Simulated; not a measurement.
# Na6Al2P4, a composed functional: a self-consistent calculation at fixed positions

Program: an electronic-structure code (development build), plane waves with its own PAW datasets. The cell is a slab in vacuum. It was generated, and needn't be a real material.

## Input

Lengths are in Å, energies in eV and positions fractional. Keys for the starting density, mixing and convergence are left out.

```yaml
crystal:
  lattice:
    - [8.133164, 0.0, 0.0]
    - [-2.838671, -6.249925, 0.0]
    - [0.0, 0.0, 21.43970037]
  atoms:
    - { symbol: Na, position: [0.114197, 0.547021, 0.42961816] }
    - { symbol: Na, position: [0.269692, 0.628775, 0.55681523] }
    - { symbol: Al, position: [0.104679, 0.0185, 0.43626257] }
    - { symbol: Al, position: [0.250218, 0.15443, 0.55059975] }
    - { symbol: P, position: [0.511633, 0.432283, 0.60353924] }
    - { symbol: P, position: [0.850292, 0.728511, 0.39646077] }
    - { symbol: P, position: [0.012955, 0.203619, 0.51754721] }
    - { symbol: P, position: [0.350226, 0.970278, 0.47314149] }
    - { symbol: Na, position: [0.848079, 0.747084, 0.54757882] }
    - { symbol: Na, position: [0.501118, 0.444533, 0.45000281] }
    - { symbol: Na, position: [0.662383, 0.142526, 0.57740685] }
    - { symbol: Na, position: [0.676293, 0.036484, 0.42045188] }
kpoints:
  mp_grid: { grid: [3, 3, 1], shift: [0.0, 0.5, 0.0] }
magnetization:
  spin_polarized: false
scf:
  occupations: { method: fermi_dirac }
  lower_state_search: "off"
hamiltonian:
  pseudopotentials: { kind: paw }
  xc: { exchange: { b88: 0.53, pbe: 0.47 }, correlation: pbesol }
efield:
  axis: 3
  dipole_correction: true
basis:
  ecutwfc: 420
```

## Result

- Free energy: -13059.0123 eV per cell, -1088.2510 eV per atom (its zero depends on the PAW datasets)
- Energy extrapolated to zero smearing: -13058.9632 eV per cell
- Valence electrons: 80
- k-points at the start of the run: 5
- Spin: not polarised

Electrons near each atom are the smooth valence density's integral over a sphere (radii in Å: Na 1.40, Al 1.40, P 1.39). The spheres may overlap, only waves up to 11 Å⁻¹ are summed, and the values aren't ionic charges.

| Atom | Electrons |
|---|---|
| Na 1 | 8.27 |
| Na 2 | 8.28 |
| Al 3 | 2.23 |
| Al 4 | 2.27 |
| P 5 | 4.25 |
| P 6 | 4.29 |
| P 7 | 4.60 |
| P 8 | 4.58 |
| Na 9 | 8.23 |
| Na 10 | 8.24 |
| Na 11 | 8.22 |
| Na 12 | 8.22 |

Long-wave Fourier components of the smooth valence density, as the integral over the cell of the density times exp(-iG·r), in electrons:

| h k l | d, Å | Re | Im |
|---|---|---|---|
| 0 0 1 | 21.440 | -72.0 | -1.44 |
| 0 0 2 | 10.720 | 51.1 | 2.23 |
| 1 0 0 | 7.405 | -4.63 | 4.15 |
| 0 0 3 | 7.147 | -24.5 | -2.01 |
| 1 0 1 | 6.999 | 4.32 | -6.22 |
| 1 0 -1 | 6.999 | 3.25 | 0.88 |
| 0 1 0 | 6.250 | -4.30 | 2.80 |
| 1 -1 0 | 6.206 | -2.76 | 2.95 |
| 1 0 2 | 6.093 | -1.81 | 3.45 |
| 1 0 -2 | 6.093 | -1.36 | -5.52 |
| 0 1 1 | 6.000 | 6.32 | -3.38 |
| 0 1 -1 | 6.000 | 1.23 | -1.75 |
| 1 -1 1 | 5.961 | 3.30 | -2.39 |
| 1 -1 -1 | 5.961 | 1.91 | -3.64 |

This state isn't known to be the ground state.
